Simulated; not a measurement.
# Cu4S8Yb4, a composed functional: a self-consistent calculation at fixed positions

Program: an electronic-structure code (development build), plane waves with its own PAW datasets. The cell is disordered. It was generated, and needn't be a real material.

## Input

Lengths are in Å, energies in eV and positions fractional. Keys for the starting density, mixing and convergence are left out.

```yaml
crystal:
  lattice:
    - [6.038676, -0.041897, -0.604733]
    - [1.011246, 7.342089, 1.407299]
    - [-0.127712, 0.29911, 7.6476]
  atoms:
    - { symbol: Cu, position: [0.5542, 0.291986, 0.124395] }
    - { symbol: Cu, position: [0.823232, 0.042054, 0.38783] }
    - { symbol: Cu, position: [0.083671, 0.309283, 0.541982] }
    - { symbol: Cu, position: [0.39007, 0.142942, 0.852365] }
    - { symbol: S, position: [0.903355, 0.350706, 0.817508] }
    - { symbol: S, position: [0.598539, 0.681751, 0.630082] }
    - { symbol: S, position: [0.312695, 0.829685, 0.790194] }
    - { symbol: S, position: [0.105253, 0.219852, 0.241256] }
    - { symbol: Yb, position: [0.575021, 0.346185, 0.519253] }
    - { symbol: Yb, position: [0.253846, 0.835495, 0.310315] }
    - { symbol: Yb, position: [0.770445, 0.688162, 0.27977] }
    - { symbol: Yb, position: [0.131139, 0.566932, 0.02178] }
    - { symbol: S, position: [0.258817, 0.554065, 0.673732] }
    - { symbol: S, position: [0.948153, 0.789558, 0.66751] }
    - { symbol: S, position: [0.612554, 0.604639, 0.946256] }
    - { symbol: S, position: [0.37991, 0.038441, 0.555224] }
kpoints:
  mp_grid: { grid: [3, 3, 3], shift: [0.0, 0.5, 0.5] }
magnetization:
  spin_polarized: false
scf:
  occupations: { method: fermi_dirac }
  lower_state_search: "off"
hamiltonian:
  pseudopotentials: { kind: paw }
  xc: { exchange: { slater: 0.43, b88: 0.57 }, correlation: vwn5 }
basis:
  ecutwfc: 420
```

## Result

- Free energy: -88716.1191 eV per cell, -5544.7574 eV per atom (its zero depends on the PAW datasets)
- Energy extrapolated to zero smearing: -88715.8889 eV per cell
- Valence electrons: 220
- k-points at the start of the run: 14
- Spin: not polarised

Electrons near each atom are the smooth valence density's integral over a sphere (radii in Å: Cu 1.40, S 1.32, Yb 1.40). The spheres may overlap, only waves up to 11 Å⁻¹ are summed, and the values aren't ionic charges.

| Atom | Electrons |
|---|---|
| Cu 1 | 18.21 |
| Cu 2 | 18.34 |
| Cu 3 | 18.38 |
| Cu 4 | 18.16 |
| S 5 | 5.19 |
| S 6 | 5.46 |
| S 7 | 5.51 |
| S 8 | 5.23 |
| Yb 9 | 22.11 |
| Yb 10 | 22.08 |
| Yb 11 | 22.09 |
| Yb 12 | 22.09 |
| S 13 | 5.39 |
| S 14 | 5.37 |
| S 15 | 5.37 |
| S 16 | 5.43 |

Long-wave Fourier components of the smooth valence density, as its integral over the cell times exp(-iG·r), in electrons:

| h k l | d, Å | Re | Im |
|---|---|---|---|
| 0 0 1 | 7.385 | -24.6 | -26.7 |
| 0 1 0 | 7.285 | -16.9 | -14.3 |
| 1 0 0 | 5.970 | -10.2 | -9.73 |
| 0 1 1 | 5.940 | 6.43 | 4.30 |
| 1 0 -1 | 5.011 | -28.6 | -11.4 |
| 1 1 0 | 4.966 | -1.88 | 18.4 |
| 0 1 -1 | 4.661 | -42.2 | 17.3 |
| 1 0 1 | 4.345 | 15.2 | -29.4 |
| 1 -1 0 | 4.333 | -8.93 | -28.8 |
| 1 -1 -1 | 4.219 | -16.2 | -10.9 |
| 1 1 1 | 4.203 | -14.4 | 0.37 |
| 1 1 -1 | 4.044 | -25.3 | 40.2 |
| 0 0 2 | 3.692 | 9.59 | 11.6 |
| 0 1 2 | 3.663 | -50.4 | -2.04 |

This state isn't known to be the ground state.
